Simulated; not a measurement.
# Sc2Cu2Li2O8, r2SCAN: a self-consistent calculation at fixed positions

Program: an electronic-structure code (development build), plane waves with its own PAW datasets. The cell is a known structure type with other elements put in, then strained and with its atoms displaced. It was generated, and needn't be a real material.

## Input

Lengths are in Å, energies in eV and positions fractional. Keys for the starting density, mixing and convergence are left out.

```yaml
crystal:
  lattice:
    - [-0.057101, 5.896518, -0.016693]
    - [5.665247, -0.055548, 0.037657]
    - [2.774924, 2.933055, -4.431803]
  atoms:
    - { symbol: Sc, position: [0.620293, 0.375651, 0.256162] }
    - { symbol: Sc, position: [0.379075, 0.62486, 0.744615] }
    - { symbol: Cu, position: [0.001995, 0.992321, 0.006535] }
    - { symbol: Cu, position: [0.505584, 0.001749, 0.9922] }
    - { symbol: Li, position: [0.003943, 0.999146, 0.501997] }
    - { symbol: Li, position: [0.995383, 0.493994, 0.504102] }
    - { symbol: O, position: [0.252745, 0.252613, 0.503082] }
    - { symbol: O, position: [0.751879, 0.252772, 0.499198] }
    - { symbol: O, position: [0.753682, 0.745787, 0.50154] }
    - { symbol: O, position: [0.247687, 0.7549, 0.499555] }
    - { symbol: O, position: [0.250094, 0.252898, 0.000757] }
    - { symbol: O, position: [0.249371, 0.754866, 0.995083] }
    - { symbol: O, position: [0.758005, 0.25121, 0.002112] }
    - { symbol: O, position: [0.750999, 0.750495, 0.001559] }
kpoints:
  mp_grid: { grid: [4, 4, 4], shift: [0.0, 0.5, 0.5] }
magnetization:
  spin_polarized: false
scf:
  occupations: { method: fermi_dirac, width: 0.0265 }
  lower_state_search: "off"
hamiltonian:
  pseudopotentials: { kind: paw }
  xc: r2scan
basis:
  ecutwfc: 500
```

## Result

- Free energy: -22502.2546 eV per cell, -1607.3039 eV per atom (its zero depends on the PAW datasets)
- Energy extrapolated to zero smearing: -22502.2443 eV per cell
- Valence electrons: 114
- k-points at the start of the run: 32
- Spin: not polarised

Electrons near each atom are the smooth valence density's integral over a sphere (radii in Å: Sc 1.40, Cu 1.40, Li 1.40, O 0.95). The spheres may overlap, only waves up to 11 Å⁻¹ are summed, and the values aren't ionic charges.

| Atom | Electrons |
|---|---|
| Sc 1 | 11.54 |
| Sc 2 | 11.45 |
| Cu 3 | 18.62 |
| Cu 4 | 18.52 |
| Li 5 | 3.41 |
| Li 6 | 3.45 |
| O 7 | 5.66 |
| O 8 | 5.64 |
| O 9 | 5.65 |
| O 10 | 5.62 |
| O 11 | 5.70 |
| O 12 | 5.71 |
| O 13 | 5.69 |
| O 14 | 5.70 |

Long-wave Fourier components of the smooth valence density, as its integral over the cell times exp(-iG·r), in electrons:

| h k l | d, Å | Re | Im |
|---|---|---|---|
| 1 0 1 | 4.925 | 7.91 | -1.06 |
| 1 0 0 | 4.900 | -7.13 | 0.36 |
| 0 1 0 | 4.805 | 21.2 | 0.55 |
| 0 1 1 | 4.748 | 21.9 | 0.84 |
| 0 0 1 | 4.442 | 27.2 | 0.34 |
| 1 -1 0 | 4.125 | 0.44 | -1.05 |
| 1 1 1 | 4.045 | -0.19 | -0.22 |
| 1 -1 1 | 3.043 | -12.9 | -1.24 |
| 1 -1 -1 | 3.003 | 12.7 | 1.45 |
| 1 1 0 | 2.999 | 12.7 | 0.70 |
| 1 1 2 | 2.983 | -12.7 | -1.16 |
| 2 0 1 | 2.948 | 12.0 | -1.17 |
| 0 2 1 | 2.832 | 36.4 | 1.08 |
| 1 0 2 | 2.652 | 11.9 | -2.28 |

This state isn't known to be the ground state.
